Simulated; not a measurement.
# Re2La, r2SCAN: a self-consistent calculation at fixed positions

Program: an electronic-structure code (development build), plane waves with its own PAW datasets. The cell is a known structure type with other elements put in, at an estimated volume. It was generated, and needn't be a real material.

## Input

Lengths are in Å, energies in eV and positions fractional. Keys for the starting density, mixing and convergence are left out.

```yaml
crystal:
  lattice:
    - [0.0, 3.15807603, 3.15807603]
    - [3.15807603, 0.0, 3.15807603]
    - [3.15807603, 3.15807603, 0.0]
  atoms:
    - { symbol: Re, position: [0.25, 0.25, 0.25] }
    - { symbol: Re, position: [0.75, 0.75, 0.75] }
    - { symbol: La, position: [0.0, 0.0, 0.0] }
kpoints:
  mp_grid: { grid: [5, 5, 5], shift: [0.0, 0.0, 0.0] }
magnetization:
  spin_polarized: false
scf:
  occupations: { method: fermi_dirac }
  lower_state_search: "off"
hamiltonian:
  pseudopotentials: { kind: paw }
  xc: r2scan
basis:
  ecutwfc: 500
```

## Result

- Free energy: -28019.8436 eV per cell, -9339.9479 eV per atom (its zero depends on the PAW datasets)
- Energy extrapolated to zero smearing: -28019.7600 eV per cell
- Valence electrons: 41
- k-points at the start of the run: 10
- Spin: not polarised

Electrons near each atom are the smooth valence density's integral over a sphere (radii in Å: Re 1.40, La 1.40). The spheres may overlap, only waves up to 11 Å⁻¹ are summed, and the values aren't ionic charges.

| Atom | Electrons |
|---|---|
| Re 1 | 13.64 |
| Re 2 | 13.64 |
| La 3 | 9.01 |

Long-wave Fourier components of the smooth valence density, as its integral over the cell times exp(-iG·r), in electrons:

| h k l | d, Å | Re | Im |
|---|---|---|---|
| 0 0 1 | 3.647 | 5.41 | 0.00 |
| 0 1 0 | 3.647 | 5.41 | 0.00 |
| 1 0 0 | 3.647 | 5.41 | 0.00 |
| 1 1 1 | 3.647 | 5.41 | 0.00 |
| 0 1 1 | 3.158 | -12.9 | 0.00 |
| 1 0 1 | 3.158 | -12.9 | 0.00 |
| 1 1 0 | 3.158 | -12.9 | 0.00 |
| 0 1 -1 | 2.233 | 13.1 | 0.00 |
| 1 0 -1 | 2.233 | 13.1 | 0.00 |
| 1 1 2 | 2.233 | 13.1 | 0.00 |
| 1 2 1 | 2.233 | 13.1 | 0.00 |
| 1 -1 0 | 2.233 | 13.1 | 0.00 |
| 2 1 1 | 2.233 | 13.1 | 0.00 |
| 0 1 2 | 1.904 | 0.97 | 0.00 |

This state isn't known to be the ground state.
